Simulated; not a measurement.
# ErO4Bi2Cl, a composed functional: a self-consistent calculation at fixed positions

Program: an electronic-structure code (development build), plane waves with its own PAW datasets. The cell is strained, with displaced atoms. It was generated, and needn't be a real material.

## Input

Lengths are in Å, energies in eV and positions fractional. Keys for the starting density, mixing and convergence are left out.

```yaml
crystal:
  lattice:
    - [3.952992, -0.009348, 0.004734]
    - [-0.009348, 3.952533, 0.001887]
    - [0.01094, 0.00436, 9.124182]
  atoms:
    - { symbol: Er, position: [0.011647, 0.000992, 0.999265] }
    - { symbol: O, position: [0.503751, 0.008545, 0.838859] }
    - { symbol: O, position: [0.010475, 0.490231, 0.846792] }
    - { symbol: O, position: [0.492677, 0.009838, 0.149772] }
    - { symbol: O, position: [0.998186, 0.499818, 0.154607] }
    - { symbol: Bi, position: [0.498647, 0.496831, 0.723351] }
    - { symbol: Bi, position: [0.497838, 0.497822, 0.27885] }
    - { symbol: Cl, position: [0.999237, 0.995478, 0.492253] }
kpoints:
  mp_grid: { grid: [5, 5, 2], shift: [0.5, 0.5, 0.0] }
magnetization:
  spin_polarized: false
scf:
  occupations: { method: methfessel_paxton, width: 0.0107 }
  lower_state_search: "off"
hamiltonian:
  pseudopotentials: { kind: paw }
  xc: { exchange: rpw86, correlation: vwn5 }
basis:
  ecutwfc: 420
```

## Result

- Free energy: -40839.2424 eV per cell, -5104.9053 eV per atom (its zero depends on the PAW datasets)
- Energy extrapolated to zero smearing: -40839.2422 eV per cell
- Valence electrons: 83
- k-points at the start of the run: 26
- Spin: not polarised

Electrons near each atom are the smooth valence density's integral over a sphere (radii in Å: Er 1.40, O 0.95, Bi 1.40, Cl 1.28). The spheres may overlap, only waves up to 11 Å⁻¹ are summed, and the values aren't ionic charges.

| Atom | Electrons |
|---|---|
| Er 1 | 19.88 |
| O 2 | 5.71 |
| O 3 | 5.70 |
| O 4 | 5.69 |
| O 5 | 5.69 |
| Bi 6 | 12.67 |
| Bi 7 | 12.62 |
| Cl 8 | 6.22 |

Long-wave Fourier components of the smooth valence density, as its integral over the cell times exp(-iG·r), in electrons:

| h k l | d, Å | Re | Im |
|---|---|---|---|
| 0 0 1 | 9.124 | 22.6 | 0.01 |
| 0 0 2 | 4.562 | -5.15 | 0.69 |
| 1 0 0 | 3.953 | 1.88 | -1.81 |
| 0 1 0 | 3.953 | 1.94 | -1.21 |
| 1 0 1 | 3.630 | 15.0 | -1.81 |
| 0 1 1 | 3.628 | 15.2 | -0.61 |
| 0 1 -1 | 3.626 | 14.6 | -0.77 |
| 1 0 -1 | 3.624 | 15.1 | -0.99 |
| 0 0 3 | 3.041 | 1.15 | -1.35 |
| 1 0 2 | 2.991 | 32.9 | -0.23 |
| 0 1 2 | 2.989 | 32.7 | 0.56 |
| 0 1 -2 | 2.986 | 32.3 | 0.51 |
| 1 0 -2 | 2.984 | 32.7 | -1.33 |
| 1 -1 0 | 2.802 | 14.2 | -1.18 |

This state isn't known to be the ground state.
